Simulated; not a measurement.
# SO4Mn, r2SCAN: a self-consistent calculation at fixed positions

Program: an electronic-structure code (development build), plane waves with its own PAW datasets. The cell is a known structure type with other elements put in, at an estimated volume. It was generated, and needn't be a real material.

## Input

Lengths are in Å, energies in eV and positions fractional. Keys for the starting density, mixing and convergence are left out.

```yaml
crystal:
  lattice:
    - [0.0, 3.54750189, 3.54750189]
    - [3.54750189, 0.0, 3.54750189]
    - [3.54750189, 3.54750189, 0.0]
  atoms:
    - { symbol: S, position: [0.0, 0.0, 0.0] }
    - { symbol: O, position: [0.88, 0.88, 0.88] }
    - { symbol: O, position: [0.88, 0.88, 0.36] }
    - { symbol: O, position: [0.36, 0.88, 0.88] }
    - { symbol: O, position: [0.88, 0.36, 0.88] }
    - { symbol: Mn, position: [0.75, 0.75, 0.75] }
kpoints:
  mp_grid: { grid: [5, 5, 5], shift: [0.0, 0.0, 0.0] }
magnetization:
  spin_polarized: false
scf:
  occupations: { method: fermi_dirac }
  lower_state_search: "off"
hamiltonian:
  pseudopotentials: { kind: paw }
  xc: r2scan
basis:
  ecutwfc: 500
```

## Result

- Free energy: -7074.3306 eV per cell, -1179.0551 eV per atom (its zero depends on the PAW datasets)
- Energy extrapolated to zero smearing: -7074.2725 eV per cell
- Valence electrons: 45
- k-points at the start of the run: 10
- Spin: not polarised

Electrons near each atom are the smooth valence density's integral over a sphere (radii in Å: S 1.32, O 0.95, Mn 1.40). The spheres may overlap, only waves up to 11 Å⁻¹ are summed, and the values aren't ionic charges.

| Atom | Electrons |
|---|---|
| S 1 | 10.27 |
| O 2 | 6.22 |
| O 3 | 6.22 |
| O 4 | 6.22 |
| O 5 | 6.22 |
| Mn 6 | 18.92 |

Long-wave Fourier components of the smooth valence density, as the integral over the cell of the density times exp(-iG·r), in electrons:

| h k l | d, Å | Re | Im |
|---|---|---|---|
| 1 1 1 | 4.096 | 11.4 | -18.7 |
| 0 0 1 | 4.096 | 11.4 | 18.7 |
| 0 1 0 | 4.096 | 11.4 | 18.7 |
| 1 0 0 | 4.096 | 11.4 | 18.7 |
| 0 1 1 | 3.547 | -7.19 | 0.00 |
| 1 0 1 | 3.547 | -7.19 | 0.00 |
| 1 1 0 | 3.547 | -7.19 | 0.00 |
| 1 1 2 | 2.509 | 10.8 | 0.00 |
| 1 2 1 | 2.509 | 10.8 | 0.00 |
| 1 -1 0 | 2.509 | 10.8 | 0.00 |
| 2 1 1 | 2.509 | 10.8 | 0.00 |
| 0 1 -1 | 2.509 | 10.8 | 0.00 |
| 1 0 -1 | 2.509 | 10.8 | 0.00 |
| 1 2 2 | 2.139 | -3.58 | 3.28 |

This state isn't known to be the ground state. Spin polarisation was switched off, and a magnetic state may lie much lower.
